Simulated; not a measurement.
# Tl2CdGeSe4, a composed functional: a self-consistent calculation at fixed positions

Program: an electronic-structure code (development build), plane waves with its own PAW datasets. The cell is a known structure type with other elements put in, at an estimated volume. It was generated, and needn't be a real material.

## Input

Lengths are in Å, energies in eV and positions fractional. Keys for the starting density, mixing and convergence are left out.

```yaml
crystal:
  lattice:
    - [-4.004718, 4.004718, 3.381258]
    - [4.004718, -4.004718, 3.381258]
    - [4.004718, 4.004718, -3.381258]
  atoms:
    - { symbol: Tl, position: [0.5, 0.0, 0.5] }
    - { symbol: Tl, position: [0.0, 0.5, 0.5] }
    - { symbol: Cd, position: [0.5, 0.5, 0.0] }
    - { symbol: Ge, position: [0.0, 0.0, 0.0] }
    - { symbol: Se, position: [0.94972, 0.94972, 0.34988] }
    - { symbol: Se, position: [0.05028, 0.40016, 0.0] }
    - { symbol: Se, position: [0.59984, 0.59984, 0.65012] }
    - { symbol: Se, position: [0.40016, 0.05028, 0.0] }
kpoints:
  mp_grid: { grid: [2, 2, 2], shift: [0, 0, 0] }
magnetization:
  spin_polarized: false
scf:
  occupations: { method: fermi_dirac }
hamiltonian:
  pseudopotentials: { kind: paw }
  xc: { preset: r2scan0, exx: 0.287 }
basis:
  ecutwfc: 500
```

## Result

The hybrid ran on the mesh above. Its free energy and density were then corrected to a 4×4×3 mesh, by adding the change that an r2SCAN run showed between the two meshes.

- Free energy: -57394.0920 eV per cell, -7174.2615 eV per atom (its zero depends on the PAW datasets)
- Valence electrons: 124
- k-points at the start of the run: 4
- Spin: not polarised

Electrons near each atom are the smooth valence density's integral over a sphere (radii in Å: Tl 1.40, Cd 1.40, Ge 1.40, Se 1.40). The spheres may overlap, only waves up to 11 Å⁻¹ are summed, and the values aren't ionic charges.

| Atom | Electrons |
|---|---|
| Tl 1 | 11.13 |
| Tl 2 | 11.13 |
| Cd 3 | 18.62 |
| Ge 4 | 12.77 |
| Se 5 | 14.98 |
| Se 6 | 14.98 |
| Se 7 | 14.98 |
| Se 8 | 14.98 |

Long-wave Fourier components of the smooth valence density, as its integral over the cell times exp(-iG·r), in electrons:

| h k l | d, Å | Re | Im |
|---|---|---|---|
| 0 0 1 | 5.663 | 20.3 | 0.00 |
| 1 -1 0 | 5.663 | 20.3 | 0.00 |
| 0 1 0 | 5.167 | -1.31 | 0.00 |
| 0 1 -1 | 5.167 | -1.31 | 0.00 |
| 1 0 0 | 5.167 | -1.31 | 0.00 |
| 1 0 -1 | 5.167 | -1.31 | 0.00 |
| 1 -1 1 | 4.005 | 14.5 | 0.00 |
| 1 -1 -1 | 4.005 | 14.5 | 0.00 |
| 1 1 -1 | 3.381 | -4.62 | 0.00 |
| 0 1 1 | 3.165 | -5.97 | -32.2 |
| 0 1 -2 | 3.165 | -5.97 | -32.2 |
| 1 0 1 | 3.165 | -5.97 | -32.2 |
| 1 0 -2 | 3.165 | -5.97 | -32.2 |
| 1 -2 0 | 3.165 | -5.97 | -32.2 |

This state isn't known to be the ground state.
